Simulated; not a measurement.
# CoPd3, PBE: a self-consistent calculation at fixed positions

Program: an electronic-structure code (development build), plane waves with its own PAW datasets. The cell is a known structure type with other elements put in, at an estimated volume. It was generated, and needn't be a real material.

## Input

Lengths are in Å, energies in eV and positions fractional. Keys for the starting density, mixing and convergence are left out.

```yaml
crystal:
  lattice:
    - [3.69679326, 0.0, 0.0]
    - [0.0, 3.69679326, 0.0]
    - [0.0, 0.0, 3.69679326]
  atoms:
    - { symbol: Co, position: [0.0, 0.0, 0.0], spin: 3.0 }
    - { symbol: Pd, position: [0.0, 0.5, 0.5], spin: 1.0 }
    - { symbol: Pd, position: [0.5, 0.0, 0.5], spin: 1.0 }
    - { symbol: Pd, position: [0.5, 0.5, 0.0], spin: 1.0 }
kpoints:
  mp_grid: { grid: [5, 5, 5], shift: [0.0, 0.0, 0.0] }
magnetization:
  spin_polarized: true
scf:
  occupations: { method: fermi_dirac, width: 0.0811 }
hamiltonian:
  pseudopotentials: { kind: paw }
  xc: pbe
basis:
  ecutwfc: 420
```

## Result

- Free energy: -26043.9431 eV per cell, -6510.9858 eV per atom (its zero depends on the PAW datasets)
- Energy extrapolated to zero smearing: -26043.8842 eV per cell
- Valence electrons: 71
- k-points at the start of the run: 10
- Spin: collinear
- Total spin moment of the cell: about 2.8 μB

Electrons near each atom are the smooth valence density's integral over a sphere (radii in Å: Co 1.39, Pd 1.40). The spheres may overlap, only waves up to 11 Å⁻¹ are summed, and the values aren't ionic charges. The spin moments are the program's own, from other spheres that don't overlap.

| Atom | Electrons | Spin moment, μB |
|---|---|---|
| Co 1 | 16.80 | 1.93 |
| Pd 2 | 17.72 | 0.31 |
| Pd 3 | 17.72 | 0.31 |
| Pd 4 | 17.72 | 0.31 |

Long-wave Fourier components of the smooth valence density, as its integral over the cell times exp(-iG·r), in electrons:

| h k l | d, Å | Re | Im |
|---|---|---|---|
| 0 0 1 | 3.697 | 0.39 | 0.00 |
| 0 1 0 | 3.697 | 0.39 | 0.00 |
| 1 0 0 | 3.697 | 0.39 | 0.00 |
| 0 1 1 | 2.614 | 1.32 | 0.00 |
| 0 1 -1 | 2.614 | 1.32 | 0.00 |
| 1 0 1 | 2.614 | 1.32 | 0.00 |
| 1 0 -1 | 2.614 | 1.32 | 0.00 |
| 1 1 0 | 2.614 | 1.32 | 0.00 |
| 1 -1 0 | 2.614 | 1.32 | 0.00 |
| 1 1 1 | 2.134 | 34.3 | 0.00 |
| 1 1 -1 | 2.134 | 34.3 | 0.00 |
| 1 -1 1 | 2.134 | 34.3 | 0.00 |
| 1 -1 -1 | 2.134 | 34.3 | 0.00 |
| 0 0 2 | 1.848 | 28.4 | 0.00 |

This state isn't known to be the ground state.
